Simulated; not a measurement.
# Rh3Cr3As3, r2SCAN: a self-consistent calculation at fixed positions

Program: an electronic-structure code (development build), plane waves with its own PAW datasets. The cell is a slab in vacuum. It was generated, and needn't be a real material.

## Input

Lengths are in Å, energies in eV and positions fractional. Keys for the starting density, mixing and convergence are left out.

```yaml
crystal:
  lattice:
    - [3.793495, 0.0, 0.0]
    - [-0.132034, -6.436694, 0.0]
    - [0.0, 0.0, 21.24819756]
  atoms:
    - { symbol: Rh, position: [0.033317, 0.977367, 0.40003393] }
    - { symbol: Rh, position: [0.016934, 0.429477, 0.51696195] }
    - { symbol: Rh, position: [0.989961, 0.862612, 0.58507125] }
    - { symbol: Cr, position: [0.545065, 0.779517, 0.48222052] }
    - { symbol: Cr, position: [0.515901, 0.302862, 0.45931676] }
    - { symbol: Cr, position: [0.441943, 0.13672, 0.59531658] }
    - { symbol: As, position: [0.491719, 0.522147, 0.59996607] }
    - { symbol: As, position: [0.97109, 0.555609, 0.41782862] }
    - { symbol: As, position: [0.922237, 0.057856, 0.51486214] }
kpoints:
  mp_grid: { grid: [5, 3, 1], shift: [0.5, 0.0, 0.0] }
magnetization:
  spin_polarized: false
scf:
  occupations: { method: cold, width: 0.0962 }
  lower_state_search: "off"
hamiltonian:
  pseudopotentials: { kind: paw }
  xc: r2scan
efield:
  axis: 3
  dipole_correction: true
basis:
  ecutwfc: 500
```

## Result

- Free energy: -43978.0899 eV per cell, -4886.4544 eV per atom (its zero depends on the PAW datasets)
- Energy extrapolated to zero smearing: -43978.0884 eV per cell
- Valence electrons: 138
- k-points at the start of the run: 8
- Spin: not polarised

Electrons near each atom are the smooth valence density's integral over a sphere (radii in Å: Rh 1.40, Cr 1.40, As 1.40). The spheres may overlap, only waves up to 11 Å⁻¹ are summed, and the values aren't ionic charges.

| Atom | Electrons |
|---|---|
| Rh 1 | 15.98 |
| Rh 2 | 16.68 |
| Rh 3 | 16.71 |
| Cr 4 | 13.12 |
| Cr 5 | 13.38 |
| Cr 6 | 13.19 |
| As 7 | 14.00 |
| As 8 | 14.26 |
| As 9 | 15.37 |

Long-wave Fourier components of the smooth valence density, as its integral over the cell times exp(-iG·r), in electrons:

| h k l | d, Å | Re | Im |
|---|---|---|---|
| 0 0 1 | 21.248 | -123 | 6.02 |
| 0 0 2 | 10.624 | 84.6 | -9.19 |
| 0 0 3 | 7.083 | -37.3 | 8.09 |
| 0 1 0 | 6.437 | 4.09 | -0.13 |
| 0 1 1 | 6.160 | -1.38 | 0.85 |
| 0 1 -1 | 6.160 | -4.22 | 1.36 |
| 0 1 2 | 5.505 | -2.55 | -4.71 |
| 0 1 -2 | 5.505 | 1.71 | -2.47 |
| 0 0 4 | 5.312 | -2.50 | -3.28 |
| 0 1 3 | 4.763 | 5.79 | 11.0 |
| 0 1 -3 | 4.763 | 2.16 | 2.04 |
| 0 0 5 | 4.250 | 23.6 | -3.17 |
| 0 1 4 | 4.097 | -6.78 | -17.3 |
| 0 1 -4 | 4.097 | -5.38 | -0.05 |

This state isn't known to be the ground state.
